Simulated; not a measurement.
# SnF2Cu2H4, PBE: a self-consistent calculation at fixed positions

Program: an electronic-structure code (development build), plane waves with its own PAW datasets. The cell is a known structure type with other elements put in, at an estimated volume. It was generated, and needn't be a real material.

## Input

Lengths are in Å, energies in eV and positions fractional. Keys for the starting density, mixing and convergence are left out.

```yaml
crystal:
  lattice:
    - [0.0, 3.381714, 0.0]
    - [5.565402, -1.690857, 0.0]
    - [1.421042, 0.0, -5.051137]
  atoms:
    - { symbol: Sn, position: [0.0, 0.0, 0.0] }
    - { symbol: F, position: [0.8812, 0.7624, 0.7537] }
    - { symbol: F, position: [0.1188, 0.2376, 0.2463] }
    - { symbol: Cu, position: [0.6067, 0.2134, 0.7706] }
    - { symbol: Cu, position: [0.3933, 0.7866, 0.2294] }
    - { symbol: H, position: [0.61, 0.22, 0.566] }
    - { symbol: H, position: [0.39, 0.78, 0.434] }
    - { symbol: H, position: [0.701, 0.402, 0.7762] }
    - { symbol: H, position: [0.299, 0.598, 0.2238] }
kpoints:
  mp_grid: { grid: [6, 4, 4], shift: [0.5, 0.5, 0.0] }
magnetization:
  spin_polarized: false
scf:
  occupations: { method: gaussian, width: 0.0716 }
  lower_state_search: "off"
hamiltonian:
  pseudopotentials: { kind: paw }
  xc: pbe
basis:
  ecutwfc: 420
```

## Result

- Free energy: -20933.7071 eV per cell, -2325.9675 eV per atom (its zero depends on the PAW datasets)
- Energy extrapolated to zero smearing: -20933.7034 eV per cell
- Valence electrons: 70
- k-points at the start of the run: 48
- Spin: not polarised

Electrons near each atom are the smooth valence density's integral over a sphere (radii in Å: Sn 1.40, F 0.96, Cu 1.40, H 0.66). The spheres may overlap, only waves up to 11 Å⁻¹ are summed, and the values aren't ionic charges.

| Atom | Electrons |
|---|---|
| Sn 1 | 13.08 |
| F 2 | 6.64 |
| F 3 | 6.64 |
| Cu 4 | 20.00 |
| Cu 5 | 20.00 |
| H 6 | 1.32 |
| H 7 | 1.32 |
| H 8 | 1.34 |
| H 9 | 1.34 |

Long-wave Fourier components of the smooth valence density, as its integral over the cell times exp(-iG·r), in electrons:

| h k l | d, Å | Re | Im |
|---|---|---|---|
| 0 1 0 | 5.357 | 19.1 | 0.00 |
| 0 0 1 | 5.051 | 14.4 | 0.00 |
| 0 1 1 | 4.303 | 31.7 | 0.00 |
| 0 1 -1 | 3.261 | -9.71 | 0.00 |
| 1 0 0 | 3.225 | -7.95 | 0.00 |
| 1 -1 0 | 3.225 | -7.95 | 0.00 |
| 1 0 1 | 2.825 | -20.2 | 0.00 |
| 1 -1 -1 | 2.825 | -20.2 | 0.00 |
| 0 2 1 | 2.687 | 14.7 | 0.00 |
| 0 2 0 | 2.679 | -28.1 | 0.00 |
| 1 0 -1 | 2.623 | 30.3 | 0.00 |
| 1 -1 1 | 2.623 | 30.3 | 0.00 |
| 0 1 2 | 2.568 | 7.05 | 0.00 |
| 0 0 2 | 2.526 | -28.8 | 0.00 |

This state isn't known to be the ground state.
